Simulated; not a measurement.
# PbPtC6N6, LDA: a self-consistent calculation at fixed positions

Program: an electronic-structure code (development build), plane waves with its own PAW datasets. The cell is a known structure type with other elements put in, at an estimated volume. It was generated, and needn't be a real material.

## Input

Lengths are in Å, energies in eV and positions fractional. Keys for the starting density, mixing and convergence are left out.

```yaml
crystal:
  lattice:
    - [0.0, 5.566366, 5.566366]
    - [5.566366, 0.0, 5.566366]
    - [5.566366, 5.566366, 0.0]
  atoms:
    - { symbol: Pb, position: [0.5, 0.5, 0.5] }
    - { symbol: Pt, position: [0.0, 0.0, 0.0] }
    - { symbol: C, position: [0.1934, 0.1934, 0.8066] }
    - { symbol: C, position: [0.8066, 0.8066, 0.1934] }
    - { symbol: C, position: [0.8066, 0.1934, 0.1934] }
    - { symbol: C, position: [0.1934, 0.8066, 0.8066] }
    - { symbol: C, position: [0.1934, 0.8066, 0.1934] }
    - { symbol: C, position: [0.8066, 0.1934, 0.8066] }
    - { symbol: "N", position: [0.2965, 0.2965, 0.7035] }
    - { symbol: "N", position: [0.7035, 0.7035, 0.2965] }
    - { symbol: "N", position: [0.7035, 0.2965, 0.2965] }
    - { symbol: "N", position: [0.2965, 0.7035, 0.7035] }
    - { symbol: "N", position: [0.2965, 0.7035, 0.2965] }
    - { symbol: "N", position: [0.7035, 0.2965, 0.7035] }
kpoints:
  mp_grid: { grid: [3, 3, 3], shift: [0.0, 0.0, 0.0] }
magnetization:
  spin_polarized: false
scf:
  occupations: { method: fermi_dirac }
  lower_state_search: "off"
hamiltonian:
  pseudopotentials: { kind: paw }
  xc: lda
total_charge: -1
basis:
  ecutwfc: 420
```

## Result

- Free energy: -27534.9905 eV per cell, -1966.7850 eV per atom (its zero depends on the PAW datasets)
- Energy extrapolated to zero smearing: -27534.8929 eV per cell
- Valence electrons: 87
- k-points at the start of the run: 4
- Spin: not polarised

Electrons near each atom are the smooth valence density's integral over a sphere (radii in Å: Pb 1.40, Pt 1.40, C 1.06, N 1.02). The spheres may overlap, only waves up to 11 Å⁻¹ are summed, and the values aren't ionic charges.

| Atom | Electrons |
|---|---|
| Pb 1 | 12.36 |
| Pt 2 | 17.25 |
| C 3 | 4.63 |
| C 4 | 4.63 |
| C 5 | 4.63 |
| C 6 | 4.63 |
| C 7 | 4.63 |
| C 8 | 4.63 |
| N 9 | 5.39 |
| N 10 | 5.39 |
| N 11 | 5.39 |
| N 12 | 5.39 |
| N 13 | 5.39 |
| N 14 | 5.39 |

Long-wave Fourier components of the smooth valence density, as its integral over the cell times exp(-iG·r), in electrons:

| h k l | d, Å | Re | Im |
|---|---|---|---|
| 1 1 1 | 6.428 | 3.35 | 0.00 |
| 0 0 1 | 6.428 | 3.35 | 0.00 |
| 0 1 0 | 6.428 | 3.35 | 0.00 |
| 1 0 0 | 6.428 | 3.35 | 0.00 |
| 0 1 1 | 5.566 | 45.4 | 0.00 |
| 1 0 1 | 5.566 | 45.4 | 0.00 |
| 1 1 0 | 5.566 | 45.4 | 0.00 |
| 0 1 -1 | 3.936 | 14.3 | 0.00 |
| 1 0 -1 | 3.936 | 14.3 | 0.00 |
| 1 1 2 | 3.936 | 14.3 | 0.00 |
| 1 2 1 | 3.936 | 14.3 | 0.00 |
| 1 -1 0 | 3.936 | 14.3 | 0.00 |
| 2 1 1 | 3.936 | 14.3 | 0.00 |
| 0 2 1 | 3.357 | 4.01 | 0.00 |

This state isn't known to be the ground state.
